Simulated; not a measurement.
# Mo2Se4S, a composed functional: a self-consistent calculation at fixed positions

Program: an electronic-structure code (development build), plane waves with its own PAW datasets. The cell is a crystal's, with a point defect. It was generated, and needn't be a real material.

## Input

Lengths are in Å, energies in eV and positions fractional. Keys for the starting density, mixing and convergence are left out.

```yaml
crystal:
  lattice:
    - [1.748106, 3.002833, 0.001978]
    - [-1.740187, 2.998261, -0.037099]
    - [0.15521, -0.080537, 13.535021]
  atoms:
    - { symbol: Mo, position: [0.430211, 0.272258, 0.237773] }
    - { symbol: Mo, position: [0.712842, 0.546071, 0.751423] }
    - { symbol: Se, position: [0.374994, 0.355667, 0.622081] }
    - { symbol: Se, position: [0.755047, 0.698218, 0.130164] }
    - { symbol: Se, position: [0.377516, 0.257152, 0.891084] }
    - { symbol: Se, position: [0.754477, 0.608599, 0.370545] }
    - { symbol: S, position: [0.955419, 0.782704, 0.986491] }
kpoints:
  mp_grid: { grid: [4, 4, 1], shift: [0, 0, 0] }
magnetization:
  spin_polarized: false
scf:
  occupations: { method: fermi_dirac }
hamiltonian:
  pseudopotentials: { kind: paw }
  xc:
    exchange: pbe
    correlation: pbe
    exx: { coeff: 0.41, omega: 0.18 }
basis:
  ecutwfc: 420
```

## Result

The hybrid ran on the mesh above. Its free energy and density were then corrected to a 6×6×2 mesh, by adding the change that a PBE run showed between the two meshes.

- Free energy: -32703.3988 eV per cell, -4671.9141 eV per atom (its zero depends on the PAW datasets)
- Valence electrons: 98
- k-points at the start of the run: 10
- Spin: not polarised

Electrons near each atom are the smooth valence density's integral over a sphere (radii in Å: Mo 1.40, Se 1.40, S 1.32). The spheres may overlap, only waves up to 11 Å⁻¹ are summed, and the values aren't ionic charges.

| Atom | Electrons |
|---|---|
| Mo 1 | 12.69 |
| Mo 2 | 12.40 |
| Se 3 | 15.00 |
| Se 4 | 15.61 |
| Se 5 | 15.44 |
| Se 6 | 14.90 |
| S 7 | 5.81 |

Long-wave Fourier components of the smooth valence density, as its integral over the cell times exp(-iG·r), in electrons:

| h k l | d, Å | Re | Im |
|---|---|---|---|
| 0 0 1 | 13.532 | 7.65 | -1.49 |
| 0 0 2 | 6.766 | -17.6 | -1.07 |
| 0 0 3 | 4.511 | 3.94 | 5.41 |
| 0 0 4 | 3.383 | -25.8 | 7.25 |
| 1 0 0 | 3.019 | -21.1 | 11.4 |
| 0 1 0 | 3.012 | -26.9 | -5.14 |
| 1 1 0 | 3.000 | -28.7 | 9.74 |
| 0 1 -1 | 2.956 | -7.07 | 4.49 |
| 1 0 1 | 2.955 | 16.5 | -5.17 |
| 1 0 -1 | 2.938 | -13.6 | 5.44 |
| 1 1 -1 | 2.937 | -0.85 | -4.15 |
| 0 1 1 | 2.924 | 23.2 | -0.47 |
| 1 1 1 | 2.922 | -13.2 | 13.8 |
| 0 1 -2 | 2.778 | 4.73 | 2.39 |

This state isn't known to be the ground state.
